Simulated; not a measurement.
# S2LiMgB, r2SCAN: a self-consistent calculation at fixed positions

Program: an electronic-structure code (development build), plane waves with its own PAW datasets. The cell is a crystal's, with a point defect. It was generated, and needn't be a real material.

## Input

Lengths are in Å, energies in eV and positions fractional. Keys for the starting density, mixing and convergence are left out.

```yaml
crystal:
  lattice:
    - [3.486028, -0.085082, -5.4e-05]
    - [-1.816697, 2.987019, 0.041108]
    - [-9.8e-05, 0.086136, 6.382187]
  atoms:
    - { symbol: S, position: [0.348838, 0.686096, 0.231652] }
    - { symbol: S, position: [0.631633, 0.348543, 0.749837] }
    - { symbol: Li, position: [0.970946, 0.012271, 0.465233] }
    - { symbol: Mg, position: [0.00424, 0.002825, 0.051778] }
    - { symbol: B, position: [0.599206, 0.365918, 0.276414] }
kpoints:
  mp_grid: { grid: [6, 6, 3], shift: [0.0, 0.5, 0.0] }
magnetization:
  spin_polarized: false
scf:
  occupations: { method: fermi_dirac }
  lower_state_search: "off"
hamiltonian:
  pseudopotentials: { kind: paw }
  xc: r2scan
basis:
  ecutwfc: 500
```

## Result

- Free energy: -4098.4584 eV per cell, -819.6917 eV per atom (its zero depends on the PAW datasets)
- Energy extrapolated to zero smearing: -4098.4250 eV per cell
- Valence electrons: 28
- k-points at the start of the run: 54
- Spin: not polarised

Electrons near each atom are the smooth valence density's integral over a sphere (radii in Å: S 1.32, Li 1.40, Mg 1.40, B 1.15). The spheres may overlap, only waves up to 11 Å⁻¹ are summed, and the values aren't ionic charges.

| Atom | Electrons |
|---|---|
| S 1 | 6.03 |
| S 2 | 5.21 |
| Li 3 | 3.17 |
| Mg 4 | 9.60 |
| B 5 | 3.16 |

Long-wave Fourier components of the smooth valence density, as its integral over the cell times exp(-iG·r), in electrons:

| h k l | d, Å | Re | Im |
|---|---|---|---|
| 0 0 1 | 6.380 | 6.15 | -5.66 |
| 0 0 2 | 3.190 | 0.29 | -3.81 |
| 1 -1 0 | 3.064 | 7.25 | -1.41 |
| 0 1 0 | 2.941 | 5.46 | -1.01 |
| 1 0 0 | 2.934 | 4.49 | 0.74 |
| 1 -1 -1 | 2.777 | 1.66 | 2.01 |
| 1 -1 1 | 2.748 | 7.54 | -2.21 |
| 0 1 1 | 2.699 | 7.48 | -1.80 |
| 1 0 1 | 2.680 | 2.09 | -2.62 |
| 1 0 -1 | 2.651 | 7.13 | 1.02 |
| 0 1 -1 | 2.643 | 2.01 | 2.56 |
| 1 -1 -2 | 2.225 | 6.63 | 3.95 |
| 1 -1 2 | 2.195 | 7.12 | -1.87 |
| 0 1 2 | 2.192 | 8.21 | -2.94 |

This state isn't known to be the ground state.
